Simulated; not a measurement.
# Au2InLu, a composed functional: a self-consistent calculation at fixed positions

Program: an electronic-structure code (development build), plane waves with its own PAW datasets. The cell is strained, with displaced atoms. It was generated, and needn't be a real material.

## Input

Lengths are in Å, energies in eV and positions fractional. Keys for the starting density, mixing and convergence are left out.

```yaml
crystal:
  lattice:
    - [-0.011784, 3.422789, 3.436642]
    - [3.442011, -0.025364, 3.450222]
    - [3.419217, 3.413577, -0.002571]
  atoms:
    - { symbol: Au, position: [0.230572, 0.312179, 0.232023] }
    - { symbol: Au, position: [0.759232, 0.766844, 0.75707] }
    - { symbol: In, position: [0.97413, 0.032747, 0.976177] }
    - { symbol: Lu, position: [0.467981, 0.537673, 0.521879] }
kpoints:
  mp_grid: { grid: [3, 3, 3], shift: [0, 0, 0] }
magnetization:
  spin_polarized: false
scf:
  occupations: { method: fermi_dirac }
hamiltonian:
  pseudopotentials: { kind: paw }
  xc:
    exchange: pbe
    correlation: pbe
    exx: { coeff: 0.365, omega: 0.236 }
basis:
  ecutwfc: 420
```

## Result

The hybrid ran on the mesh above. Its free energy and density were then corrected to a 5×5×5 mesh, by adding the change that a PBE run showed between the two meshes.

- Free energy: -46645.6883 eV per cell, -11661.4221 eV per atom (its zero depends on the PAW datasets)
- Valence electrons: 76
- k-points at the start of the run: 14
- Spin: not polarised

Electrons near each atom are the smooth valence density's integral over a sphere (radii in Å: Au 1.40, In 1.40, Lu 1.40). The spheres may overlap, only waves up to 11 Å⁻¹ are summed, and the values aren't ionic charges.

| Atom | Electrons |
|---|---|
| Au 1 | 17.96 |
| Au 2 | 17.97 |
| In 3 | 11.49 |
| Lu 4 | 22.84 |

Long-wave Fourier components of the smooth valence density, as its integral over the cell times exp(-iG·r), in electrons:

| h k l | d, Å | Re | Im |
|---|---|---|---|
| 0 1 0 | 3.993 | -14.0 | 3.72 |
| 1 0 0 | 3.972 | -7.51 | -2.35 |
| 0 0 1 | 3.958 | -8.03 | 4.16 |
| 1 1 1 | 3.954 | -10.9 | 4.50 |
| 1 1 0 | 3.445 | 1.29 | 4.63 |
| 0 1 1 | 3.436 | 0.02 | -1.68 |
| 1 0 1 | 3.431 | 0.64 | 2.05 |
| 1 -1 0 | 2.440 | 36.9 | 13.6 |
| 1 2 1 | 2.437 | 36.7 | -14.3 |
| 0 1 -1 | 2.437 | 38.2 | -8.73 |
| 1 0 -1 | 2.429 | 38.8 | 4.95 |
| 2 1 1 | 2.425 | 39.1 | -0.76 |
| 1 1 2 | 2.416 | 38.3 | -5.71 |
| 1 2 0 | 2.082 | -5.17 | 0.98 |

This state isn't known to be the ground state.
